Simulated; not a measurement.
# PrFe2Si2, PBE: a self-consistent calculation at fixed positions

Program: an electronic-structure code (development build), plane waves with its own PAW datasets. The cell is disordered. It was generated, and needn't be a real material.

## Input

Lengths are in Å, energies in eV and positions fractional. Keys for the starting density, mixing and convergence are left out.

```yaml
crystal:
  lattice:
    - [3.68279, -0.347573, 0.038262]
    - [-0.30781, 4.434969, 0.326953]
    - [-0.408303, 0.279712, 5.020399]
  atoms:
    - { symbol: Pr, position: [0.633377, 0.024051, 0.041265] }
    - { symbol: Fe, position: [0.23483, 0.441863, 0.229906] }
    - { symbol: Fe, position: [0.275535, 0.832574, 0.530075] }
    - { symbol: Si, position: [0.750216, 0.591145, 0.735885] }
    - { symbol: Si, position: [0.138749, 0.269488, 0.675445] }
kpoints:
  mp_grid: { grid: [5, 4, 4], shift: [0.0, 0.5, 0.0] }
magnetization:
  spin_polarized: false
scf:
  occupations: { method: fermi_dirac }
  lower_state_search: "off"
hamiltonian:
  pseudopotentials: { kind: paw }
  xc: pbe
basis:
  ecutwfc: 420
```

## Result

- Free energy: -17165.4244 eV per cell, -3433.0849 eV per atom (its zero depends on the PAW datasets)
- Energy extrapolated to zero smearing: -17165.2274 eV per cell
- Valence electrons: 53
- k-points at the start of the run: 40
- Spin: not polarised

Electrons near each atom are the smooth valence density's integral over a sphere (radii in Å: Pr 1.40, Fe 1.40, Si 1.40). The spheres may overlap, only waves up to 11 Å⁻¹ are summed, and the values aren't ionic charges.

| Atom | Electrons |
|---|---|
| Pr 1 | 10.73 |
| Fe 2 | 15.64 |
| Fe 3 | 16.06 |
| Si 4 | 3.79 |
| Si 5 | 3.89 |

Long-wave Fourier components of the smooth valence density, as its integral over the cell times exp(-iG·r), in electrons:

| h k l | d, Å | Re | Im |
|---|---|---|---|
| 0 0 1 | 4.992 | -4.40 | -8.79 |
| 0 1 0 | 4.365 | 0.32 | 4.58 |
| 1 0 0 | 3.645 | -4.50 | -19.4 |
| 0 1 1 | 3.508 | -6.89 | -2.09 |
| 0 1 -1 | 3.102 | 4.57 | -20.3 |
| 1 -1 0 | 3.036 | -10.8 | 10.5 |
| 1 0 -1 | 3.024 | 6.49 | 14.0 |
| 1 0 1 | 2.869 | -10.1 | 13.5 |
| 1 -1 -1 | 2.761 | -5.63 | 10.8 |
| 1 1 0 | 2.608 | 0.16 | 5.48 |
| 0 0 2 | 2.496 | 2.22 | -8.78 |
| 1 -1 1 | 2.454 | 17.4 | 3.74 |
| 1 1 1 | 2.345 | 1.33 | 15.7 |
| 0 1 2 | 2.292 | 17.9 | 9.36 |

This state isn't known to be the ground state.
